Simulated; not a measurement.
# Cr2N2, PBE: a self-consistent calculation at fixed positions

Program: an electronic-structure code (development build), plane waves with its own PAW datasets. The cell is a known structure type with other elements put in, at an estimated volume. It was generated, and needn't be a real material.

## Input

Lengths are in Å, energies in eV and positions fractional. Keys for the starting density, mixing and convergence are left out.

```yaml
crystal:
  lattice:
    - [4.29956109, 2.14978055, 2.14978055]
    - [2.14978055, 4.29956109, 2.14978055]
    - [2.14978055, 2.14978055, 4.29956109]
  atoms:
    - { symbol: Cr, position: [0.0, 0.0, 0.0], spin: 3.0 }
    - { symbol: Cr, position: [0.5, 0.5, 0.5], spin: 3.0 }
    - { symbol: "N", position: [0.25, 0.25, 0.25] }
    - { symbol: "N", position: [0.75, 0.75, 0.75] }
kpoints:
  mp_grid: { grid: [7, 7, 7], shift: [0.5, 0.5, 0.5] }
magnetization:
  spin_polarized: true
scf:
  occupations: { method: fermi_dirac, width: 0.0103 }
hamiltonian:
  pseudopotentials: { kind: paw }
  xc: pbe
basis:
  ecutwfc: 420
```

## Result

- Free energy: -7524.9107 eV per cell, -1881.2277 eV per atom (its zero depends on the PAW datasets)
- Energy extrapolated to zero smearing: -7524.9104 eV per cell
- Valence electrons: 38
- k-points at the start of the run: 172 (the crystal's symmetry wasn't imposed)
- Spin: collinear
- Total spin moment of the cell: about 0.0 μB

Electrons near each atom are the smooth valence density's integral over a sphere (radii in Å: Cr 1.40, N 1.02). The spheres may overlap, only waves up to 11 Å⁻¹ are summed, and the values aren't ionic charges. The spin moments are the program's own, from other spheres that don't overlap.

| Atom | Electrons | Spin moment, μB |
|---|---|---|
| Cr 1 | 13.58 | 2.37 |
| Cr 2 | 13.58 | -2.37 |
| N 3 | 4.88 | 0.00 |
| N 4 | 4.88 | 0.00 |

Long-wave Fourier components of the smooth valence density, as its integral over the cell times exp(-iG·r), in electrons:

| h k l | d, Å | Re | Im |
|---|---|---|---|
| 2 2 2 | 2.482 | 10.6 | 0.00 |
| 0 1 1 | 2.482 | 10.6 | 0.00 |
| 1 0 1 | 2.482 | 10.6 | 0.00 |
| 1 1 0 | 2.482 | 10.6 | 0.00 |
| 1 1 2 | 2.150 | 18.9 | 0.00 |
| 1 2 1 | 2.150 | 18.9 | 0.00 |
| 2 1 1 | 2.150 | 18.9 | 0.00 |
| 3 3 2 | 1.520 | 11.4 | 0.00 |
| 2 3 3 | 1.520 | 11.4 | 0.00 |
| 3 2 3 | 1.520 | 11.4 | 0.00 |
| 0 1 -1 | 1.520 | 11.3 | 0.00 |
| 1 0 -1 | 1.520 | 11.3 | 0.00 |
| 1 -1 0 | 1.520 | 11.3 | 0.00 |
| 4 3 3 | 1.296 | 5.62 | 0.00 |

This state isn't known to be the ground state.
